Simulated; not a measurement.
# GeBaP2O8, PBE: a self-consistent calculation at fixed positions

Program: an electronic-structure code (development build), plane waves with its own PAW datasets. The cell matches entry 1563126 of the Crystallography Open Database, at 1.014 times its volume per atom.

## Input

Lengths are in Å, energies in eV and positions fractional. Keys for the starting density, mixing and convergence are left out.

```yaml
crystal:
  lattice:
    - [4.001943, 2.549568, 0.0]
    - [4.001943, -2.549568, 0.0]
    - [0.669276, 0.0, -7.721267]
  atoms:
    - { symbol: Ge, position: [0.0, 0.0, 0.0] }
    - { symbol: Ba, position: [0.0, 0.0, 0.5] }
    - { symbol: P, position: [0.36962, 0.36962, 0.80495] }
    - { symbol: P, position: [0.63038, 0.63038, 0.19505] }
    - { symbol: O, position: [0.2314, 0.2314, 0.9527] }
    - { symbol: O, position: [0.7686, 0.7686, 0.0473] }
    - { symbol: O, position: [0.3175, 0.3175, 0.6172] }
    - { symbol: O, position: [0.6825, 0.6825, 0.3828] }
    - { symbol: O, position: [0.7288, 0.2294, 0.826] }
    - { symbol: O, position: [0.7706, 0.2712, 0.174] }
    - { symbol: O, position: [0.2712, 0.7706, 0.174] }
    - { symbol: O, position: [0.2294, 0.7288, 0.826] }
kpoints:
  mp_grid: { grid: [4, 4, 3], shift: [0.5, 0.5, 0.0] }
magnetization:
  spin_polarized: false
scf:
  occupations: { method: fermi_dirac }
  lower_state_search: "off"
hamiltonian:
  pseudopotentials: { kind: paw }
  xc: pbe
basis:
  ecutwfc: 420
```

## Result

- Free energy: -16303.3721 eV per cell, -1358.6143 eV per atom (its zero depends on the PAW datasets)
- Energy extrapolated to zero smearing: -16303.3721 eV per cell
- Valence electrons: 82
- k-points at the start of the run: 16
- Spin: not polarised

Electrons near each atom are the smooth valence density's integral over a sphere (radii in Å: Ge 1.40, Ba 1.40, P 1.39, O 0.95). The spheres may overlap, only waves up to 11 Å⁻¹ are summed, and the values aren't ionic charges.

| Atom | Electrons |
|---|---|
| Ge 1 | 14.59 |
| Ba 2 | 7.32 |
| P 3 | 9.58 |
| P 4 | 9.58 |
| O 5 | 5.98 |
| O 6 | 5.98 |
| O 7 | 5.85 |
| O 8 | 5.85 |
| O 9 | 5.94 |
| O 10 | 5.94 |
| O 11 | 5.94 |
| O 12 | 5.94 |

Long-wave Fourier components of the smooth valence density, as its integral over the cell times exp(-iG·r), in electrons:

| h k l | d, Å | Re | Im |
|---|---|---|---|
| 0 0 1 | 7.721 | 20.5 | 0.00 |
| 0 1 0 | 4.296 | 9.80 | 0.00 |
| 1 0 0 | 4.296 | 9.80 | 0.00 |
| 1 1 0 | 3.987 | 18.5 | 0.00 |
| 0 0 2 | 3.861 | 9.64 | 0.00 |
| 0 1 1 | 3.830 | 21.2 | 0.00 |
| 1 0 1 | 3.830 | 21.2 | 0.00 |
| 0 1 -1 | 3.682 | -3.28 | 0.00 |
| 1 0 -1 | 3.682 | -3.28 | 0.00 |
| 1 1 1 | 3.674 | -3.07 | 0.00 |
| 1 1 -1 | 3.424 | 22.3 | 0.00 |
| 0 1 2 | 2.940 | 12.7 | 0.00 |
| 1 0 2 | 2.940 | 12.7 | 0.00 |
| 1 1 2 | 2.901 | -2.63 | 0.00 |

This state isn't known to be the ground state.
